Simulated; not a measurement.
# H2Y2C, a composed functional: a self-consistent calculation at fixed positions

Program: an electronic-structure code (development build), plane waves with its own PAW datasets. The cell is strained, with displaced atoms. It was generated, and needn't be a real material.

## Input

Lengths are in Å, energies in eV and positions fractional. Keys for the starting density, mixing and convergence are left out.

```yaml
crystal:
  lattice:
    - [1.769721, 3.160311, 0.037504]
    - [-1.810393, 3.183793, 0.005805]
    - [0.052004, 0.041021, 5.861623]
  atoms:
    - { symbol: H, position: [0.283266, 0.368465, 0.619544] }
    - { symbol: H, position: [0.67463, 0.62312, 0.405372] }
    - { symbol: "Y", position: [0.345864, 0.309245, 0.204963] }
    - { symbol: "Y", position: [0.729668, 0.643447, 0.768277] }
    - { symbol: C, position: [0.96361, 0.98712, 0.976293] }
kpoints:
  mp_grid: { grid: [4, 4, 2], shift: [0, 0, 0] }
magnetization:
  spin_polarized: false
scf:
  occupations: { method: fermi_dirac }
hamiltonian:
  pseudopotentials: { kind: paw }
  xc: { preset: r2scan0, exx: 0.314 }
basis:
  ecutwfc: 500
```

## Result

The hybrid ran on the mesh above. Its free energy and density were then corrected to a 6×6×3 mesh, by adding the change that an r2SCAN run showed between the two meshes.

- Free energy: -8004.5976 eV per cell, -1600.9195 eV per atom (its zero depends on the PAW datasets)
- Valence electrons: 28
- k-points at the start of the run: 20
- Spin: not polarised

Electrons near each atom are the smooth valence density's integral over a sphere (radii in Å: H 0.66, Y 1.40, C 1.06). The spheres may overlap, only waves up to 11 Å⁻¹ are summed, and the values aren't ionic charges.

| Atom | Electrons |
|---|---|
| H 1 | 0.73 |
| H 2 | 0.70 |
| Y 3 | 8.93 |
| Y 4 | 9.11 |
| C 5 | 3.85 |

Long-wave Fourier components of the smooth valence density, as its integral over the cell times exp(-iG·r), in electrons:

| h k l | d, Å | Re | Im |
|---|---|---|---|
| 0 0 1 | 5.861 | 5.68 | 1.02 |
| 1 1 0 | 3.172 | -5.21 | 1.36 |
| 0 1 0 | 3.135 | -3.95 | -0.62 |
| 1 0 0 | 3.100 | -1.76 | 1.51 |
| 0 0 2 | 2.930 | -6.62 | -0.94 |
| 1 1 1 | 2.806 | 8.01 | 1.05 |
| 0 1 -1 | 2.775 | 9.74 | 0.35 |
| 1 1 -1 | 2.773 | -4.68 | 2.17 |
| 1 0 1 | 2.766 | -5.84 | 2.39 |
| 0 1 1 | 2.754 | -5.00 | -1.62 |
| 1 0 -1 | 2.715 | 9.29 | -2.26 |
| 1 1 2 | 2.167 | 7.87 | 1.35 |
| 1 0 2 | 2.154 | -0.14 | 0.71 |
| 0 1 -2 | 2.150 | 7.21 | -0.31 |

This state isn't known to be the ground state.
